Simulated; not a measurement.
# H8Na2Ga2, r2SCAN: a self-consistent calculation at fixed positions

Program: an electronic-structure code (development build), plane waves with its own PAW datasets. The cell is strained, with displaced atoms. It was generated, and needn't be a real material.

## Input

Lengths are in Å, energies in eV and positions fractional. Keys for the starting density, mixing and convergence are left out.

```yaml
crystal:
  lattice:
    - [3.354216, 3.16947, 0.107877]
    - [3.42308, -3.244375, 0.041853]
    - [-0.150193, -0.072038, -7.078225]
  atoms:
    - { symbol: H, position: [0.207219, 0.206526, 0.751961] }
    - { symbol: H, position: [0.803691, 0.813639, 0.26521] }
    - { symbol: H, position: [0.208947, 0.177266, 0.25949] }
    - { symbol: H, position: [0.823242, 0.831302, 0.744604] }
    - { symbol: H, position: [0.693663, 0.287812, 0.582431] }
    - { symbol: H, position: [0.284656, 0.690179, 0.066272] }
    - { symbol: H, position: [0.310833, 0.677706, 0.417751] }
    - { symbol: H, position: [0.692021, 0.285573, 0.923899] }
    - { symbol: Na, position: [0.357796, 0.647017, 0.767876] }
    - { symbol: Na, position: [0.666574, 0.361805, 0.244449] }
    - { symbol: Ga, position: [0.835673, 0.158721, 0.759878] }
    - { symbol: Ga, position: [0.158877, 0.837333, 0.232914] }
kpoints:
  mp_grid: { grid: [4, 4, 3], shift: [0.0, 0.0, 0.5] }
magnetization:
  spin_polarized: false
scf:
  occupations: { method: fermi_dirac }
  lower_state_search: "off"
hamiltonian:
  pseudopotentials: { kind: paw }
  xc: r2scan
basis:
  ecutwfc: 500
```

## Result

- Free energy: -10686.7569 eV per cell, -890.5631 eV per atom (its zero depends on the PAW datasets)
- Energy extrapolated to zero smearing: -10686.7569 eV per cell
- Valence electrons: 52
- k-points at the start of the run: 26
- Spin: not polarised

Electrons near each atom are the smooth valence density's integral over a sphere (radii in Å: H 0.66, Na 1.40, Ga 1.40). The spheres may overlap, only waves up to 11 Å⁻¹ are summed, and the values aren't ionic charges.

| Atom | Electrons |
|---|---|
| H 1 | 0.65 |
| H 2 | 0.66 |
| H 3 | 0.67 |
| H 4 | 0.71 |
| H 5 | 0.72 |
| H 6 | 0.74 |
| H 7 | 0.68 |
| H 8 | 0.75 |
| Na 9 | 8.21 |
| Na 10 | 8.21 |
| Ga 11 | 12.69 |
| Ga 12 | 12.53 |

Long-wave Fourier components of the smooth valence density, as the integral over the cell of the density times exp(-iG·r), in electrons:

| h k l | d, Å | Re | Im |
|---|---|---|---|
| 0 0 1 | 7.072 | 3.07 | 0.07 |
| 0 1 0 | 4.709 | 2.40 | 0.22 |
| 1 0 0 | 4.604 | 2.91 | 0.72 |
| 0 1 -1 | 3.946 | -7.43 | 0.19 |
| 1 0 -1 | 3.940 | 7.29 | 0.18 |
| 0 1 1 | 3.893 | 7.86 | 1.46 |
| 1 0 1 | 3.782 | -6.46 | -1.99 |
| 0 0 2 | 3.536 | -34.6 | 0.50 |
| 1 1 0 | 3.386 | 33.8 | -0.22 |
| 1 -1 0 | 3.206 | -11.5 | 0.24 |
| 1 1 -1 | 3.107 | 4.01 | -0.18 |
| 1 1 1 | 3.003 | 1.31 | 0.20 |
| 1 -1 -1 | 2.943 | 26.8 | -0.43 |
| 1 -1 1 | 2.897 | -28.9 | 0.50 |

This state isn't known to be the ground state.
